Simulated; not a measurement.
# BaMgO6P2, a composed functional: a self-consistent calculation at fixed positions

Program: an electronic-structure code (development build), plane waves with its own PAW datasets. The cell is a known structure type with other elements put in, at an estimated volume. It was generated, and needn't be a real material.

## Input

Lengths are in Å, energies in eV and positions fractional. Keys for the starting density, mixing and convergence are left out.

```yaml
crystal:
  lattice:
    - [2.647206, 4.585088, 0.0]
    - [-2.647206, 4.585088, 0.0]
    - [0.0, -3.056725, 5.901014]
  atoms:
    - { symbol: Ba, position: [0.5, 0.5, 0.5] }
    - { symbol: Mg, position: [0.0, 0.0, 0.0] }
    - { symbol: O, position: [0.11145, 0.11147, 0.77328] }
    - { symbol: O, position: [0.55036, 0.11145, 0.77328] }
    - { symbol: O, position: [0.11147, 0.55036, 0.77328] }
    - { symbol: O, position: [0.44964, 0.88853, 0.22672] }
    - { symbol: O, position: [0.88853, 0.88855, 0.22672] }
    - { symbol: O, position: [0.88855, 0.44964, 0.22672] }
    - { symbol: P, position: [0.2606, 0.2606, 0.7818] }
    - { symbol: P, position: [0.7394, 0.7394, 0.2182] }
kpoints:
  mp_grid: { grid: [4, 4, 3], shift: [0.0, 0.0, 0.0] }
magnetization:
  spin_polarized: false
scf:
  occupations: { method: fermi_dirac, width: 0.016 }
  lower_state_search: "off"
hamiltonian:
  pseudopotentials: { kind: paw }
  xc: { exchange: r2scan, correlation: pbesol }
basis:
  ecutwfc: 500
```

## Result

- Free energy: -12846.1741 eV per cell, -1284.6174 eV per atom (its zero depends on the PAW datasets)
- Energy extrapolated to zero smearing: -12846.1715 eV per cell
- Valence electrons: 66
- k-points at the start of the run: 17
- Spin: not polarised

Electrons near each atom are the smooth valence density's integral over a sphere (radii in Å: Ba 1.40, Mg 1.40, O 0.95, P 1.39). The spheres may overlap, only waves up to 11 Å⁻¹ are summed, and the values aren't ionic charges.

| Atom | Electrons |
|---|---|
| Ba 1 | 7.32 |
| Mg 2 | 9.04 |
| O 3 | 6.16 |
| O 4 | 6.16 |
| O 5 | 6.16 |
| O 6 | 6.16 |
| O 7 | 6.16 |
| O 8 | 6.16 |
| P 9 | 11.85 |
| P 10 | 11.85 |

Long-wave Fourier components of the smooth valence density, as its integral over the cell times exp(-iG·r), in electrons:

| h k l | d, Å | Re | Im |
|---|---|---|---|
| 0 0 1 | 5.901 | 8.09 | 0.00 |
| 1 0 0 | 4.439 | 8.07 | 0.00 |
| 1 1 -1 | 4.439 | 8.07 | 0.00 |
| 0 1 0 | 4.439 | 8.07 | 0.00 |
| 1 0 -1 | 4.071 | -1.25 | 0.00 |
| 0 1 -1 | 4.071 | -1.25 | 0.00 |
| 1 1 0 | 4.071 | -1.24 | 0.00 |
| 1 0 1 | 3.184 | 24.1 | 0.00 |
| 0 1 1 | 3.184 | 24.1 | 0.00 |
| 1 1 -2 | 3.184 | 24.1 | 0.00 |
| 0 0 2 | 2.950 | -18.4 | 0.00 |
| 0 1 -2 | 2.802 | -4.32 | 0.00 |
| 1 0 -2 | 2.802 | -4.32 | 0.00 |
| 1 1 1 | 2.802 | -4.31 | 0.00 |

This state isn't known to be the ground state.
